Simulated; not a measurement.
# ScPd2In, a composed functional: a self-consistent calculation at fixed positions

Program: an electronic-structure code (development build), plane waves with its own PAW datasets. The cell is a known structure type with other elements put in, then strained and with its atoms displaced. It was generated, and needn't be a real material.

## Input

Lengths are in Å, energies in eV and positions fractional. Keys for the starting density, mixing and convergence are left out.

```yaml
crystal:
  lattice:
    - [-0.036234, 3.313783, 3.272388]
    - [3.296261, -0.045663, 3.281817]
    - [3.301868, 3.328819, -0.05127]
  atoms:
    - { symbol: Sc, position: [0.507625, 0.47351, 0.507971] }
    - { symbol: Pd, position: [0.270833, 0.238327, 0.255249] }
    - { symbol: Pd, position: [0.731407, 0.740295, 0.788038] }
    - { symbol: In, position: [0.014231, 0.977354, 0.003409] }
kpoints:
  mp_grid: { grid: [3, 3, 3], shift: [0, 0, 0] }
magnetization:
  spin_polarized: false
scf:
  occupations: { method: fermi_dirac }
hamiltonian:
  pseudopotentials: { kind: paw }
  xc:
    exchange: pbe
    correlation: pbe
    exx: [{ coeff: 0.233, omega: 0.983 }, { coeff: 0.092 }]
basis:
  ecutwfc: 420
```

## Result

The hybrid ran on the mesh above. Its free energy and density were then corrected to a 5×5×5 mesh, by adding the change that a PBE run showed between the two meshes.

- Free energy: -21690.5691 eV per cell, -5422.6423 eV per atom (its zero depends on the PAW datasets)
- Valence electrons: 60
- k-points at the start of the run: 14
- Spin: not polarised

Electrons near each atom are the smooth valence density's integral over a sphere (radii in Å: Sc 1.40, Pd 1.40, In 1.40). The spheres may overlap, only waves up to 11 Å⁻¹ are summed, and the values aren't ionic charges.

| Atom | Electrons |
|---|---|
| Sc 1 | 9.44 |
| Pd 2 | 17.33 |
| Pd 3 | 17.34 |
| In 4 | 11.55 |

Long-wave Fourier components of the smooth valence density, as its integral over the cell times exp(-iG·r), in electrons:

| h k l | d, Å | Re | Im |
|---|---|---|---|
| 0 0 1 | 3.863 | 4.44 | -0.21 |
| 0 1 0 | 3.853 | 1.80 | 0.06 |
| 1 0 0 | 3.839 | -1.83 | -0.43 |
| 1 1 1 | 3.784 | 2.01 | -0.26 |
| 1 0 1 | 3.344 | -10.1 | 2.03 |
| 0 1 1 | 3.317 | -10.1 | 3.52 |
| 1 1 0 | 3.302 | -10.0 | -0.26 |
| 0 1 -1 | 2.371 | 28.7 | 5.75 |
| 1 -1 0 | 2.366 | 28.9 | -3.76 |
| 1 0 -1 | 2.355 | 28.6 | 1.92 |
| 1 1 2 | 2.344 | 28.5 | -3.69 |
| 2 1 1 | 2.328 | 28.6 | -1.72 |
| 1 2 1 | 2.325 | 28.5 | 1.96 |
| 1 -1 1 | 2.026 | 0.31 | -0.06 |

This state isn't known to be the ground state.
